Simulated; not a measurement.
# Sb2Ho6Fe, PBE: a self-consistent calculation at fixed positions

Program: an electronic-structure code (development build), plane waves with its own PAW datasets. The cell is strained, with displaced atoms. It was generated, and needn't be a real material.

## Input

Lengths are in Å, energies in eV and positions fractional. Keys for the starting density, mixing and convergence are left out.

```yaml
crystal:
  lattice:
    - [8.360933, -0.057428, 0.032853]
    - [-4.230201, 7.244554, -0.104643]
    - [0.016823, -0.05216, 4.116277]
  atoms:
    - { symbol: Sb, position: [0.333849, 0.660307, 0.009194] }
    - { symbol: Sb, position: [0.668347, 0.335417, 0.999227] }
    - { symbol: Ho, position: [0.602932, 0.005107, 0.507493] }
    - { symbol: Ho, position: [0.401218, 0.418913, 0.501826] }
    - { symbol: Ho, position: [0.003715, 0.591972, 0.486954] }
    - { symbol: Fe, position: [0.007573, 0.000252, 0.512753] }
    - { symbol: Ho, position: [0.241275, 5.6e-05, 0.992609] }
    - { symbol: Ho, position: [0.76282, 0.758569, 0.025444] }
    - { symbol: Ho, position: [0.993557, 0.224111, 0.983702] }
kpoints:
  mp_grid: { grid: [3, 3, 5], shift: [0.0, 0.0, 0.5] }
magnetization:
  spin_polarized: false
scf:
  occupations: { method: fermi_dirac }
  lower_state_search: "off"
hamiltonian:
  pseudopotentials: { kind: paw }
  xc: pbe
basis:
  ecutwfc: 420
```

## Result

- Free energy: -85356.1747 eV per cell, -9484.0194 eV per atom (its zero depends on the PAW datasets)
- Energy extrapolated to zero smearing: -85354.1509 eV per cell
- Valence electrons: 172
- k-points at the start of the run: 23
- Spin: not polarised

Electrons near each atom are the smooth valence density's integral over a sphere (radii in Å: Sb 1.40, Ho 1.40, Fe 1.40). The spheres may overlap, only waves up to 11 Å⁻¹ are summed, and the values aren't ionic charges.

| Atom | Electrons |
|---|---|
| Sb 1 | 13.27 |
| Sb 2 | 13.24 |
| Ho 3 | 18.92 |
| Ho 4 | 18.93 |
| Ho 5 | 18.92 |
| Fe 6 | 15.55 |
| Ho 7 | 18.99 |
| Ho 8 | 19.00 |
| Ho 9 | 19.02 |

Long-wave Fourier components of the smooth valence density, as its integral over the cell times exp(-iG·r), in electrons:

| h k l | d, Å | Re | Im |
|---|---|---|---|
| 1 -1 0 | 7.277 | 11.8 | 2.04 |
| 0 1 0 | 7.214 | 10.6 | 0.51 |
| 1 0 0 | 7.191 | 11.7 | 0.07 |
| 1 -2 0 | 4.193 | -0.12 | 0.72 |
| 2 -1 0 | 4.180 | 1.53 | -5.91 |
| 1 1 0 | 4.144 | 4.74 | 3.64 |
| 0 0 1 | 4.115 | 8.68 | -0.06 |
| 2 -2 0 | 3.638 | 13.5 | 3.15 |
| 0 1 -1 | 3.613 | 0.59 | -4.20 |
| 1 -1 1 | 3.612 | 4.02 | -2.52 |
| 0 2 0 | 3.607 | 18.2 | -5.47 |
| 2 0 0 | 3.596 | 11.4 | 0.01 |
| 1 0 -1 | 3.580 | 1.48 | 0.42 |
| 1 0 1 | 3.563 | 5.79 | 1.85 |

This state isn't known to be the ground state.
